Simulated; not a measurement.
# CdSe2Br2, HSE06: a self-consistent calculation at fixed positions

Program: an electronic-structure code (development build), plane waves with its own PAW datasets. The cell is a known structure type with other elements put in, then strained and with its atoms displaced. It was generated, and needn't be a real material.

## Input

Lengths are in Å, energies in eV and positions fractional. Keys for the starting density, mixing and convergence are left out.

```yaml
crystal:
  lattice:
    - [4.824355, 4.867405, 0.017296]
    - [4.816953, -4.860003, 0.084508]
    - [-0.049176, 0.032466, -4.627402]
  atoms:
    - { symbol: Cd, position: [0.009186, 0.99855, 0.995747] }
    - { symbol: Se, position: [0.247613, 0.745692, 0.002579] }
    - { symbol: Se, position: [0.760521, 0.255117, 0.014765] }
    - { symbol: Br, position: [0.241171, 0.230134, 0.492423] }
    - { symbol: Br, position: [0.762059, 0.772766, 0.499812] }
kpoints:
  mp_grid: { grid: [2, 2, 2], shift: [0, 0, 0] }
magnetization:
  spin_polarized: false
scf:
  occupations: { method: fermi_dirac, width: 0.0655 }
hamiltonian:
  pseudopotentials: { kind: paw }
  xc: hse06
basis:
  ecutwfc: 420
```

## Result

The hybrid ran on the mesh above. Its free energy and density were then corrected to a 3×3×4 mesh, by adding the change that a PBE run showed between the two meshes.

- Free energy: -24764.8563 eV per cell, -4952.9713 eV per atom (its zero depends on the PAW datasets)
- Valence electrons: 66
- k-points at the start of the run: 8
- Spin: not polarised

Electrons near each atom are the smooth valence density's integral over a sphere (radii in Å: Cd 1.40, Se 1.40, Br 1.40). The spheres may overlap, only waves up to 11 Å⁻¹ are summed, and the values aren't ionic charges.

| Atom | Electrons |
|---|---|
| Cd 1 | 18.75 |
| Se 2 | 14.62 |
| Se 3 | 14.57 |
| Br 4 | 5.88 |
| Br 5 | 5.87 |

Long-wave Fourier components of the smooth valence density, as its integral over the cell times exp(-iG·r), in electrons:

| h k l | d, Å | Re | Im |
|---|---|---|---|
| 1 0 0 | 6.853 | 20.1 | -1.09 |
| 0 1 0 | 6.841 | 18.9 | 0.16 |
| 1 -1 0 | 4.863 | -0.08 | -0.51 |
| 1 1 0 | 4.820 | 33.6 | -1.38 |
| 0 0 1 | 4.626 | 33.3 | -1.25 |
| 0 1 -1 | 3.877 | 14.7 | -0.24 |
| 1 0 -1 | 3.844 | 15.1 | -1.29 |
| 1 0 1 | 3.825 | 16.5 | -0.63 |
| 0 1 1 | 3.789 | 12.3 | 0.64 |
| 2 0 0 | 3.426 | -15.5 | -0.36 |
| 0 2 0 | 3.420 | -15.3 | 0.51 |
| 1 -1 1 | 3.376 | -15.4 | 1.04 |
| 1 1 -1 | 3.373 | 44.1 | -0.77 |
| 1 -1 -1 | 3.329 | -15.4 | -1.88 |

This state isn't known to be the ground state.
